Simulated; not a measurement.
# CsRu2Ge2, PBE: a self-consistent calculation at fixed positions

Program: an electronic-structure code (development build), plane waves with its own PAW datasets. The cell is a known structure type with other elements put in, then strained and with its atoms displaced. It was generated, and needn't be a real material.

## Input

Lengths are in Å, energies in eV and positions fractional. Keys for the starting density, mixing and convergence are left out.

```yaml
crystal:
  lattice:
    - [-0.031403, 4.506446, -0.073047]
    - [4.4454, -0.031403, 0.036492]
    - [2.164517, 2.322558, -5.124709]
  atoms:
    - { symbol: Cs, position: [0.00026, 0.997066, 0.023774] }
    - { symbol: Ru, position: [0.775392, 0.325257, 0.470032] }
    - { symbol: Ru, position: [0.23172, 0.728129, 0.54563] }
    - { symbol: Ge, position: [0.391583, 0.32992, 0.291853] }
    - { symbol: Ge, position: [0.617129, 0.606999, 0.774878] }
kpoints:
  mp_grid: { grid: [5, 5, 4], shift: [0.5, 0.5, 0.0] }
magnetization:
  spin_polarized: false
scf:
  occupations: { method: fermi_dirac }
  lower_state_search: "off"
hamiltonian:
  pseudopotentials: { kind: paw }
  xc: pbe
basis:
  ecutwfc: 420
```

## Result

- Free energy: -26016.3714 eV per cell, -5203.2743 eV per atom (its zero depends on the PAW datasets)
- Energy extrapolated to zero smearing: -26016.3076 eV per cell
- Valence electrons: 69
- k-points at the start of the run: 51
- Spin: not polarised

Electrons near each atom are the smooth valence density's integral over a sphere (radii in Å: Cs 1.40, Ru 1.40, Ge 1.40). The spheres may overlap, only waves up to 11 Å⁻¹ are summed, and the values aren't ionic charges.

| Atom | Electrons |
|---|---|
| Cs 1 | 6.78 |
| Ru 2 | 15.15 |
| Ru 3 | 15.09 |
| Ge 4 | 13.24 |
| Ge 5 | 13.08 |

Long-wave Fourier components of the smooth valence density, as its integral over the cell times exp(-iG·r), in electrons:

| h k l | d, Å | Re | Im |
|---|---|---|---|
| 0 0 1 | 5.104 | -21.3 | 0.66 |
| 1 0 1 | 4.172 | -6.03 | 2.31 |
| 0 1 0 | 4.099 | -16.5 | -1.54 |
| 1 0 0 | 4.072 | -8.88 | 0.38 |
| 0 1 1 | 4.051 | -9.95 | -0.77 |
| 1 -1 0 | 3.186 | 2.64 | -7.45 |
| 1 1 1 | 3.142 | 3.82 | 3.49 |
| 1 0 2 | 2.759 | 10.2 | -6.54 |
| 1 -1 1 | 2.745 | 15.1 | 2.83 |
| 0 1 -1 | 2.723 | 24.7 | 5.08 |
| 1 1 2 | 2.689 | 17.0 | -5.14 |
| 0 1 2 | 2.681 | 17.7 | -4.23 |
| 1 0 -1 | 2.673 | 8.24 | 2.38 |
| 1 1 0 | 2.662 | 17.3 | -2.91 |

This state isn't known to be the ground state.
